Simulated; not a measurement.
# Cs2Al2Cd2Te6, a composed functional: a self-consistent calculation at fixed positions

Program: an electronic-structure code (development build), plane waves with its own PAW datasets. The cell is a known structure type with other elements put in, then strained and with its atoms displaced. It was generated, and needn't be a real material.

## Input

Lengths are in Å, energies in eV and positions fractional. Keys for the starting density, mixing and convergence are left out.

```yaml
crystal:
  lattice:
    - [4.398326, -0.000417, -0.000896]
    - [2.199942, -8.206084, -0.001604]
    - [0.002347, -0.001623, -11.525235]
  atoms:
    - { symbol: Cs, position: [0.771622, 0.504438, 0.240393] }
    - { symbol: Cs, position: [0.268546, 0.497823, 0.750472] }
    - { symbol: Al, position: [0.024823, 0.988416, 0.500971] }
    - { symbol: Al, position: [0.005964, 0.003138, 0.988565] }
    - { symbol: Cd, position: [0.468337, 0.078816, 0.24895] }
    - { symbol: Cd, position: [0.539093, 0.917351, 0.75796] }
    - { symbol: Te, position: [0.374935, 0.250108, 0.453097] }
    - { symbol: Te, position: [0.635224, 0.748315, 0.959745] }
    - { symbol: Te, position: [0.639167, 0.75779, 0.552707] }
    - { symbol: Te, position: [0.358443, 0.257327, 0.045862] }
    - { symbol: Te, position: [0.081981, 0.868196, 0.250104] }
    - { symbol: Te, position: [0.951213, 0.131878, 0.74346] }
kpoints:
  mp_grid: { grid: [4, 3, 2], shift: [0.5, 0.0, 0.0] }
magnetization:
  spin_polarized: false
scf:
  occupations: { method: methfessel_paxton, width: 0.0154 }
  lower_state_search: "off"
hamiltonian:
  pseudopotentials: { kind: paw }
  xc: { exchange: rpbe, correlation: pbe }
basis:
  ecutwfc: 420
```

## Result

- Free energy: -70905.8260 eV per cell, -5908.8188 eV per atom (its zero depends on the PAW datasets)
- Energy extrapolated to zero smearing: -70905.8260 eV per cell
- Valence electrons: 160
- k-points at the start of the run: 12
- Spin: not polarised

Electrons near each atom are the smooth valence density's integral over a sphere (radii in Å: Cs 1.40, Al 1.40, Cd 1.40, Te 1.40). The spheres may overlap, only waves up to 11 Å⁻¹ are summed, and the values aren't ionic charges.

| Atom | Electrons |
|---|---|
| Cs 1 | 6.72 |
| Cs 2 | 6.72 |
| Al 3 | 1.59 |
| Al 4 | 1.55 |
| Cd 5 | 18.81 |
| Cd 6 | 18.84 |
| Te 7 | 14.11 |
| Te 8 | 14.12 |
| Te 9 | 14.14 |
| Te 10 | 14.11 |
| Te 11 | 14.17 |
| Te 12 | 14.17 |

Long-wave Fourier components of the smooth valence density, as its integral over the cell times exp(-iG·r), in electrons:

| h k l | d, Å | Re | Im |
|---|---|---|---|
| 0 0 1 | 11.525 | 1.32 | 0.16 |
| 0 1 0 | 8.206 | 42.3 | 0.57 |
| 0 1 1 | 6.686 | -14.1 | 1.24 |
| 0 1 -1 | 6.684 | 11.4 | 0.69 |
| 0 0 2 | 5.763 | -26.1 | -1.67 |
| 0 1 2 | 4.716 | -32.4 | 0.76 |
| 0 1 -2 | 4.715 | -32.7 | -1.72 |
| 1 1 0 | 4.249 | -43.1 | -0.85 |
| 1 0 0 | 4.248 | -38.8 | -1.41 |
| 0 2 0 | 4.103 | -20.6 | 2.38 |
| 1 1 1 | 3.987 | 16.4 | -1.61 |
| 1 0 1 | 3.986 | -17.8 | -0.21 |
| 1 1 -1 | 3.986 | -19.1 | -1.44 |
| 1 0 -1 | 3.986 | 16.1 | -0.50 |

This state isn't known to be the ground state.
